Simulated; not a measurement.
# NEr3In, r2SCAN with spin-orbit coupling: a self-consistent calculation at fixed positions

Program: an electronic-structure code (development build), plane waves with its own PAW datasets. The cell is strained, with displaced atoms. It was generated, and needn't be a real material.

## Input

Lengths are in Å, energies in eV and positions fractional. Keys for the starting density, mixing and convergence are left out.

```yaml
crystal:
  lattice:
    - [4.683147, 0.001613, 0.003256]
    - [0.001613, 4.680638, 0.004517]
    - [0.003256, 0.004517, 4.671359]
  atoms:
    - { symbol: "N", position: [0.51782, 0.49648, 0.506267] }
    - { symbol: Er, position: [0.495731, 0.492449, 0.030155], spin: 3, spin_axis: [0.0007, 0.00097, 1.0] }
    - { symbol: Er, position: [0.975137, 0.517404, 0.491036], spin: -3, spin_axis: [0.0007, 0.00097, 1.0] }
    - { symbol: Er, position: [0.471563, 0.027915, 0.52133], spin: 3, spin_axis: [0.0007, 0.00097, 1.0] }
    - { symbol: In, position: [0.98476, 0.995791, 0.019675] }
kpoints:
  mp_grid: { grid: [4, 4, 4], shift: [0.0, 0.5, 0.5] }
magnetization:
  noncollinear: true
  spin_orbit: true
scf:
  occupations: { method: fermi_dirac, width: 0.0301 }
hamiltonian:
  pseudopotentials: { kind: paw_fr }
  xc: r2scan
basis:
  ecutwfc: 500
```

## Result

- Free energy: -42225.1962 eV per cell, -8445.0392 eV per atom (its zero depends on the PAW datasets)
- Energy extrapolated to zero smearing: -42225.1898 eV per cell
- Valence electrons: 84
- k-points at the start of the run: 64
- Spin: spinor wavefunctions
- Total spin moment of the cell: about (0.0, 0.0, -2.8) μB

Electrons near each atom are the smooth valence density's integral over a sphere (radii in Å: N 1.02, Er 1.40, In 1.40). The spheres may overlap, only waves up to 11 Å⁻¹ are summed, and the values aren't ionic charges. The spin moments are the program's own, under a smooth weight round each atom that overlaps its neighbours', so an atom can show some of a neighbour's spin and they needn't add up to the total.

| Atom | Electrons | Spin moment (x, y, z), μB |
|---|---|---|
| N 1 | 5.02 | 0.00, 0.00, -0.04 |
| Er 2 | 20.02 | 0.00, 0.00, -2.78 |
| Er 3 | 20.06 | 0.00, 0.00, -2.79 |
| Er 4 | 20.01 | 0.00, 0.00, 2.82 |
| In 5 | 11.64 | 0.00, 0.00, 0.00 |

Long-wave Fourier components of the smooth valence density, as its integral over the cell times exp(-iG·r), in electrons:

| h k l | d, Å | Re | Im |
|---|---|---|---|
| 1 0 0 | 4.683 | -12.0 | 0.60 |
| 0 1 0 | 4.681 | -12.2 | -1.86 |
| 0 0 1 | 4.671 | -12.3 | -3.11 |
| 1 1 0 | 3.312 | -3.36 | 1.03 |
| 0 1 1 | 3.310 | -2.43 | 5.16 |
| 1 0 1 | 3.310 | -2.78 | -0.87 |
| 1 -1 0 | 3.309 | -1.81 | -9.58 |
| 1 0 -1 | 3.305 | -3.75 | 1.38 |
| 0 1 -1 | 3.303 | -3.13 | -3.99 |
| 1 1 1 | 2.705 | 43.5 | -1.50 |
| 1 -1 -1 | 2.701 | 41.5 | 12.9 |
| 1 -1 1 | 2.700 | 42.4 | 4.56 |
| 1 1 -1 | 2.699 | 42.8 | 7.01 |
| 2 0 0 | 2.342 | 42.7 | 8.90 |

This state isn't known to be the ground state. An open f shell has many self-consistent states, and a run often ends in a higher one.
